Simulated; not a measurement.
# Sr2MoMgO6, r2SCAN with spin-orbit coupling: a self-consistent calculation at fixed positions

Program: an electronic-structure code (development build), plane waves with its own PAW datasets. The cell matches entry 4001304 of the Crystallography Open Database, at 1.011 times its volume per atom.

## Input

Lengths are in Å, energies in eV and positions fractional. Keys for the starting density, mixing and convergence are left out.

```yaml
crystal:
  lattice:
    - [-0.001466, 5.591456, 0.0]
    - [5.590121, 0.0, 0.0]
    - [2.79502, 2.794197, -3.977013]
  atoms:
    - { symbol: Sr, position: [0.25154, 0.7515, 0.4998] }
    - { symbol: Sr, position: [0.74846, 0.2485, 0.5002] }
    - { symbol: Mo, position: [0.0, 0.0, 0.0] }
    - { symbol: Mg, position: [0.5, 0.5, 0.0] }
    - { symbol: O, position: [0.23148, 0.2408, 0.50606] }
    - { symbol: O, position: [0.76852, 0.7592, 0.49394] }
    - { symbol: O, position: [0.2188, 0.25862, 0.01536] }
    - { symbol: O, position: [0.7812, 0.74138, 0.98464] }
    - { symbol: O, position: [0.26686, 0.77728, 0.0164] }
    - { symbol: O, position: [0.73314, 0.22272, 0.9836] }
kpoints:
  mp_grid: { grid: [4, 4, 5], shift: [0.0, 0.0, 0.5] }
magnetization:
  noncollinear: true
  spin_orbit: true
scf:
  occupations: { method: fermi_dirac, width: 0.0156 }
hamiltonian:
  pseudopotentials: { kind: paw_fr }
  xc: r2scan
basis:
  ecutwfc: 500
```

## Result

- Free energy: -17413.9947 eV per cell, -1741.3995 eV per atom (its zero depends on the PAW datasets)
- Energy extrapolated to zero smearing: -17413.9947 eV per cell
- Valence electrons: 80
- k-points at the start of the run: 42
- Spin: spinor wavefunctions, with every site's spin moment under 0.01 μB

Electrons near each atom are the smooth valence density's integral over a sphere (radii in Å: Sr 1.40, Mo 1.40, Mg 1.40, O 0.95). The spheres may overlap, only waves up to 11 Å⁻¹ are summed, and the values aren't ionic charges.

| Atom | Electrons |
|---|---|
| Sr 1 | 8.03 |
| Sr 2 | 8.03 |
| Mo 3 | 13.39 |
| Mg 4 | 10.02 |
| O 5 | 5.75 |
| O 6 | 5.75 |
| O 7 | 5.76 |
| O 8 | 5.76 |
| O 9 | 5.76 |
| O 10 | 5.76 |

Long-wave Fourier components of the smooth valence density, as the integral over the cell of the density times exp(-iG·r), in electrons:

| h k l | d, Å | Re | Im |
|---|---|---|---|
| 1 0 0 | 4.575 | 4.02 | 0.00 |
| 0 1 1 | 4.574 | 2.90 | 0.00 |
| 0 1 0 | 4.573 | 3.94 | 0.00 |
| 0 0 1 | 3.977 | 15.4 | 0.00 |
| 1 -1 0 | 3.954 | 15.2 | 0.00 |
| 1 1 1 | 3.953 | 14.6 | 0.00 |
| 1 -1 -1 | 2.804 | 13.3 | 0.00 |
| 1 1 0 | 2.804 | 13.5 | 0.00 |
| 1 -1 1 | 2.803 | 13.5 | 0.00 |
| 1 1 2 | 2.803 | 12.7 | 0.00 |
| 2 0 1 | 2.796 | 14.3 | 0.00 |
| 0 2 1 | 2.795 | 14.6 | 0.00 |
| 1 0 -1 | 2.396 | 0.35 | 0.00 |
| 0 1 2 | 2.396 | 0.14 | 0.00 |

This state isn't known to be the ground state.
